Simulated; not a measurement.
# BiAgO2Br6, PBE with spin-orbit coupling: a self-consistent calculation at fixed positions

Program: an electronic-structure code (development build), plane waves with its own PAW datasets. The cell is a known structure type with other elements put in, at an estimated volume. It was generated, and needn't be a real material.

## Input

Lengths are in Å, energies in eV and positions fractional. Keys for the starting density, mixing and convergence are left out.

```yaml
crystal:
  lattice:
    - [0.0, 5.116502, 5.116502]
    - [5.116502, 0.0, 5.116502]
    - [5.116502, 5.116502, 0.0]
  atoms:
    - { symbol: Bi, position: [0.0, 0.0, 0.0] }
    - { symbol: Ag, position: [0.5, 0.5, 0.5] }
    - { symbol: O, position: [0.25, 0.25, 0.25] }
    - { symbol: O, position: [0.75, 0.75, 0.75] }
    - { symbol: Br, position: [0.25055, 0.74945, 0.25055] }
    - { symbol: Br, position: [0.25055, 0.74945, 0.74945] }
    - { symbol: Br, position: [0.74945, 0.25055, 0.74945] }
    - { symbol: Br, position: [0.74945, 0.25055, 0.25055] }
    - { symbol: Br, position: [0.25055, 0.25055, 0.74945] }
    - { symbol: Br, position: [0.74945, 0.74945, 0.25055] }
kpoints:
  mp_grid: { grid: [3, 3, 3], shift: [0.0, 0.0, 0.0] }
magnetization:
  noncollinear: true
  spin_orbit: true
scf:
  occupations: { method: fermi_dirac, width: 0.0351 }
hamiltonian:
  pseudopotentials: { kind: paw_fr }
  xc: pbe
basis:
  ecutwfc: 420
```

## Result

- Free energy: -37854.4572 eV per cell, -3785.4457 eV per atom (its zero depends on the PAW datasets)
- Energy extrapolated to zero smearing: -37854.3908 eV per cell
- Valence electrons: 88
- k-points at the start of the run: 4
- Spin: spinor wavefunctions, with every site's spin moment under 0.01 μB

Electrons near each atom are the smooth valence density's integral over a sphere (radii in Å: Bi 1.40, Ag 1.40, O 0.95, Br 1.40). The spheres may overlap, only waves up to 11 Å⁻¹ are summed, and the values aren't ionic charges.

| Atom | Electrons |
|---|---|
| Bi 1 | 13.00 |
| Ag 2 | 18.16 |
| O 3 | 5.11 |
| O 4 | 5.11 |
| Br 5 | 6.10 |
| Br 6 | 6.10 |
| Br 7 | 6.10 |
| Br 8 | 6.10 |
| Br 9 | 6.10 |
| Br 10 | 6.10 |

Long-wave Fourier components of the smooth valence density, as its integral over the cell times exp(-iG·r), in electrons:

| h k l | d, Å | Re | Im |
|---|---|---|---|
| 0 0 1 | 5.908 | -4.67 | 0.00 |
| 0 1 0 | 5.908 | -4.67 | 0.00 |
| 1 0 0 | 5.908 | -4.67 | 0.00 |
| 1 1 1 | 5.908 | -4.67 | 0.00 |
| 0 1 1 | 5.117 | 26.7 | 0.00 |
| 1 0 1 | 5.117 | 26.7 | 0.00 |
| 1 1 0 | 5.117 | 26.7 | 0.00 |
| 1 2 1 | 3.618 | 25.3 | 0.00 |
| 2 1 1 | 3.618 | 25.3 | 0.00 |
| 0 1 -1 | 3.618 | 25.3 | 0.00 |
| 1 0 -1 | 3.618 | 25.3 | 0.00 |
| 1 1 2 | 3.618 | 25.3 | 0.00 |
| 1 -1 0 | 3.618 | 25.3 | 0.00 |
| 1 2 2 | 3.085 | -4.74 | 0.00 |

A later search on this cell and these settings reached a state 240 meV per atom lower, so the state above isn't the ground state.
